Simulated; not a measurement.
# O8V2Yb2, PBE: a self-consistent calculation at fixed positions

Program: an electronic-structure code (development build), plane waves with its own PAW datasets. The cell is strained, with displaced atoms. It was generated, and needn't be a real material.

## Input

Lengths are in Å, energies in eV and positions fractional. Keys for the starting density, mixing and convergence are left out.

```yaml
crystal:
  lattice:
    - [-3.63622988, 3.6039419, 3.13369858]
    - [3.5109475, -3.57794843, 2.96275444]
    - [3.47834766, 3.42006622, -3.10432554]
  atoms:
    - { symbol: O, position: [0.51988535, 0.32818015, 0.1983158] }
    - { symbol: O, position: [0.08239396, 0.3847644, 0.31137199] }
    - { symbol: O, position: [0.17619032, 0.35339569, 0.81728902] }
    - { symbol: O, position: [0.08038012, 0.77689283, 0.6910674] }
    - { symbol: O, position: [0.21694812, 0.91505609, 0.31861542] }
    - { symbol: O, position: [0.64330766, 0.45678122, 0.82226911] }
    - { symbol: O, position: [0.58755217, 0.88025459, 0.67644545] }
    - { symbol: O, position: [0.6554827, 0.83493991, 0.17856627] }
    - { symbol: V, position: [0.53289613, 0.53818685, 0.02609764] }
    - { symbol: V, position: [0.23659232, 0.73499079, 0.48987963] }
    - { symbol: Yb, position: [0.00211072, 0.99515674, 0.97597183] }
    - { symbol: Yb, position: [0.77699191, 0.26902336, 0.51374491] }
kpoints:
  mp_grid: { grid: [4, 4, 4], shift: [0.0, 0.5, 0.0] }
magnetization:
  spin_polarized: false
scf:
  occupations: { method: cold, width: 0.0665 }
  lower_state_search: "off"
hamiltonian:
  pseudopotentials: { kind: paw }
  xc: pbe
basis:
  ecutwfc: 420
```

## Result

- Free energy: -37962.2870 eV per cell, -3163.5239 eV per atom (its zero depends on the PAW datasets)
- Energy extrapolated to zero smearing: -37962.2956 eV per cell
- Valence electrons: 122
- k-points at the start of the run: 32
- Spin: not polarised

Electrons near each atom are the smooth valence density's integral over a sphere (radii in Å: O 0.95, V 1.40, Yb 1.40). The spheres may overlap, only waves up to 11 Å⁻¹ are summed, and the values aren't ionic charges.

| Atom | Electrons |
|---|---|
| O 1 | 5.72 |
| O 2 | 5.84 |
| O 3 | 5.78 |
| O 4 | 5.79 |
| O 5 | 5.77 |
| O 6 | 5.86 |
| O 7 | 5.77 |
| O 8 | 6.33 |
| V 9 | 17.10 |
| V 10 | 15.58 |
| Yb 11 | 22.13 |
| Yb 12 | 22.05 |

Long-wave Fourier components of the smooth valence density, as its integral over the cell times exp(-iG·r), in electrons:

| h k l | d, Å | Re | Im |
|---|---|---|---|
| 1 -1 0 | 5.064 | 2.12 | 0.29 |
| 0 0 1 | 4.842 | -0.25 | 2.22 |
| 1 0 -1 | 4.685 | 4.09 | -9.24 |
| 1 0 0 | 4.617 | 10.5 | 7.80 |
| 0 1 -1 | 4.585 | 8.78 | 6.34 |
| 0 1 0 | 4.500 | 3.50 | -4.12 |
| 1 -1 1 | 3.509 | 58.5 | -0.80 |
| 1 -1 -1 | 3.490 | 58.6 | -2.04 |
| 1 1 -1 | 3.046 | 1.45 | -1.74 |
| 2 -1 -1 | 2.868 | 2.64 | -1.30 |
| 2 -1 0 | 2.858 | -2.94 | -1.97 |
| 1 -2 1 | 2.800 | 1.22 | 3.09 |
| 1 0 -2 | 2.779 | -0.23 | -3.04 |
| 1 -2 0 | 2.775 | 5.12 | -6.28 |

This state isn't known to be the ground state.
